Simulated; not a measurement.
# Cs2Y2Cd2Se6, PBE: a self-consistent calculation at fixed positions

Program: an electronic-structure code (development build), plane waves with its own PAW datasets. The cell matches entry 4313788 of the Crystallography Open Database, at 1.047 times its volume per atom.

## Input

Lengths are in Å, energies in eV and positions fractional. Keys for the starting density, mixing and convergence are left out.

```yaml
crystal:
  lattice:
    - [4.303743, 0.0, 0.0]
    - [2.151872, -8.031062, 0.0]
    - [0.0, 0.0, -11.233942]
  atoms:
    - { symbol: Cs, position: [0.74239, 0.51522, 0.75] }
    - { symbol: Cs, position: [0.25761, 0.48478, 0.25] }
    - { symbol: "Y", position: [0.0, 0.0, 0.0] }
    - { symbol: "Y", position: [0.0, 0.0, 0.5] }
    - { symbol: Cd, position: [0.45766, 0.08468, 0.75] }
    - { symbol: Cd, position: [0.54234, 0.91532, 0.25] }
    - { symbol: Se, position: [0.37962, 0.24076, 0.95493] }
    - { symbol: Se, position: [0.62038, 0.75924, 0.45493] }
    - { symbol: Se, position: [0.62038, 0.75924, 0.04507] }
    - { symbol: Se, position: [0.37962, 0.24076, 0.54507] }
    - { symbol: Se, position: [0.05921, 0.88158, 0.75] }
    - { symbol: Se, position: [0.94079, 0.11842, 0.25] }
kpoints:
  mp_grid: { grid: [4, 3, 2], shift: [0.0, 0.5, 0.5] }
magnetization:
  spin_polarized: false
scf:
  occupations: { method: fermi_dirac }
  lower_state_search: "off"
hamiltonian:
  pseudopotentials: { kind: paw }
  xc: pbe
basis:
  ecutwfc: 420
```

## Result

- Free energy: -68378.8252 eV per cell, -5698.2354 eV per atom (its zero depends on the PAW datasets)
- Energy extrapolated to zero smearing: -68378.8252 eV per cell
- Valence electrons: 176
- k-points at the start of the run: 7
- Spin: not polarised

Electrons near each atom are the smooth valence density's integral over a sphere (radii in Å: Cs 1.40, Y 1.40, Cd 1.40, Se 1.40). The spheres may overlap, only waves up to 11 Å⁻¹ are summed, and the values aren't ionic charges.

| Atom | Electrons |
|---|---|
| Cs 1 | 6.70 |
| Cs 2 | 6.70 |
| Y 3 | 8.70 |
| Y 4 | 8.70 |
| Cd 5 | 18.80 |
| Cd 6 | 18.80 |
| Se 7 | 15.04 |
| Se 8 | 15.04 |
| Se 9 | 15.04 |
| Se 10 | 15.04 |
| Se 11 | 15.08 |
| Se 12 | 15.08 |

Long-wave Fourier components of the smooth valence density, as its integral over the cell times exp(-iG·r), in electrons:

| h k l | d, Å | Re | Im |
|---|---|---|---|
| 0 1 0 | 8.031 | 62.2 | 0.00 |
| 0 1 1 | 6.533 | 13.6 | 0.00 |
| 0 1 -1 | 6.533 | -13.6 | 0.00 |
| 0 0 2 | 5.617 | -11.0 | 0.00 |
| 0 1 2 | 4.603 | -19.9 | 0.00 |
| 0 1 -2 | 4.603 | -19.9 | 0.00 |
| 1 0 0 | 4.157 | -30.9 | 0.00 |
| 1 1 0 | 4.157 | -30.9 | 0.00 |
| 0 2 0 | 4.016 | -10.7 | 0.00 |
| 1 0 1 | 3.899 | 18.0 | 0.00 |
| 1 0 -1 | 3.899 | -18.0 | 0.00 |
| 1 1 1 | 3.899 | -18.0 | 0.00 |
| 1 1 -1 | 3.899 | 18.0 | 0.00 |
| 0 2 1 | 3.781 | 5.16 | 0.00 |

This state isn't known to be the ground state.
